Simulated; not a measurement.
# Au4Se8Na4, r2SCAN: a self-consistent calculation at fixed positions

Program: an electronic-structure code (development build), plane waves with its own PAW datasets. The cell is disordered. It was generated, and needn't be a real material.

## Input

Lengths are in Å, energies in eV and positions fractional. Keys for the starting density, mixing and convergence are left out.

```yaml
crystal:
  lattice:
    - [7.741376, -0.391457, -1.228568]
    - [-0.285488, 8.462072, -1.715701]
    - [0.059468, 0.284888, 5.93768]
  atoms:
    - { symbol: Au, position: [0.562814, 0.984585, 0.910406] }
    - { symbol: Au, position: [0.410495, 0.60385, 0.771077] }
    - { symbol: Au, position: [0.232783, 0.811044, 0.084033] }
    - { symbol: Au, position: [0.254981, 0.860089, 0.582587] }
    - { symbol: Se, position: [0.503334, 0.048641, 0.368376] }
    - { symbol: Se, position: [0.33634, 0.183509, 0.710283] }
    - { symbol: Se, position: [0.785567, 0.209174, 0.282953] }
    - { symbol: Se, position: [0.362799, 0.405363, 0.082376] }
    - { symbol: Na, position: [0.068855, 0.52539, 0.416219] }
    - { symbol: Na, position: [0.901473, 0.579828, 0.893782] }
    - { symbol: Na, position: [0.15101, 0.158947, 0.236784] }
    - { symbol: Na, position: [0.924947, 0.944088, 0.786913] }
    - { symbol: Se, position: [0.66293, 0.297822, 0.8787] }
    - { symbol: Se, position: [0.585926, 0.75533, 0.202275] }
    - { symbol: Se, position: [0.573937, 0.40261, 0.476443] }
    - { symbol: Se, position: [0.930518, 0.843492, 0.28876] }
kpoints:
  mp_grid: { grid: [3, 2, 3], shift: [0.0, 0.0, 0.0] }
magnetization:
  spin_polarized: false
scf:
  occupations: { method: fermi_dirac }
  lower_state_search: "off"
hamiltonian:
  pseudopotentials: { kind: paw }
  xc: r2scan
basis:
  ecutwfc: 500
```

## Result

- Free energy: -102433.1426 eV per cell, -6402.0714 eV per atom (its zero depends on the PAW datasets)
- Energy extrapolated to zero smearing: -102433.0218 eV per cell
- Valence electrons: 240
- k-points at the start of the run: 10
- Spin: not polarised

Electrons near each atom are the smooth valence density's integral over a sphere (radii in Å: Au 1.40, Se 1.40, Na 1.40). The spheres may overlap, only waves up to 11 Å⁻¹ are summed, and the values aren't ionic charges.

| Atom | Electrons |
|---|---|
| Au 1 | 17.72 |
| Au 2 | 17.73 |
| Au 3 | 17.74 |
| Au 4 | 17.74 |
| Se 5 | 14.86 |
| Se 6 | 14.94 |
| Se 7 | 14.89 |
| Se 8 | 14.89 |
| Na 9 | 8.17 |
| Na 10 | 8.18 |
| Na 11 | 8.26 |
| Na 12 | 8.21 |
| Se 13 | 14.89 |
| Se 14 | 14.82 |
| Se 15 | 14.89 |
| Se 16 | 14.91 |

Long-wave Fourier components of the smooth valence density, as the integral over the cell of the density times exp(-iG·r), in electrons:

| h k l | d, Å | Re | Im |
|---|---|---|---|
| 0 1 0 | 8.515 | 22.3 | 7.10 |
| 1 0 0 | 7.739 | -52.5 | -15.2 |
| 1 -1 0 | 5.952 | -19.8 | -21.9 |
| 0 0 1 | 5.802 | 11.2 | -11.5 |
| 1 1 0 | 5.525 | 27.3 | 18.3 |
| 0 1 -1 | 5.201 | -7.72 | 18.7 |
| 1 0 -1 | 5.042 | -23.9 | 23.8 |
| 1 1 -1 | 4.523 | -3.97 | 0.63 |
| 0 1 1 | 4.471 | 1.42 | -2.22 |
| 1 0 1 | 4.325 | 6.99 | -13.3 |
| 0 2 0 | 4.258 | -10.3 | 23.7 |
| 1 -1 -1 | 4.174 | -11.3 | 20.6 |
| 1 -1 1 | 4.136 | 13.6 | 16.5 |
| 2 0 0 | 3.869 | 5.92 | 6.61 |

This state isn't known to be the ground state.
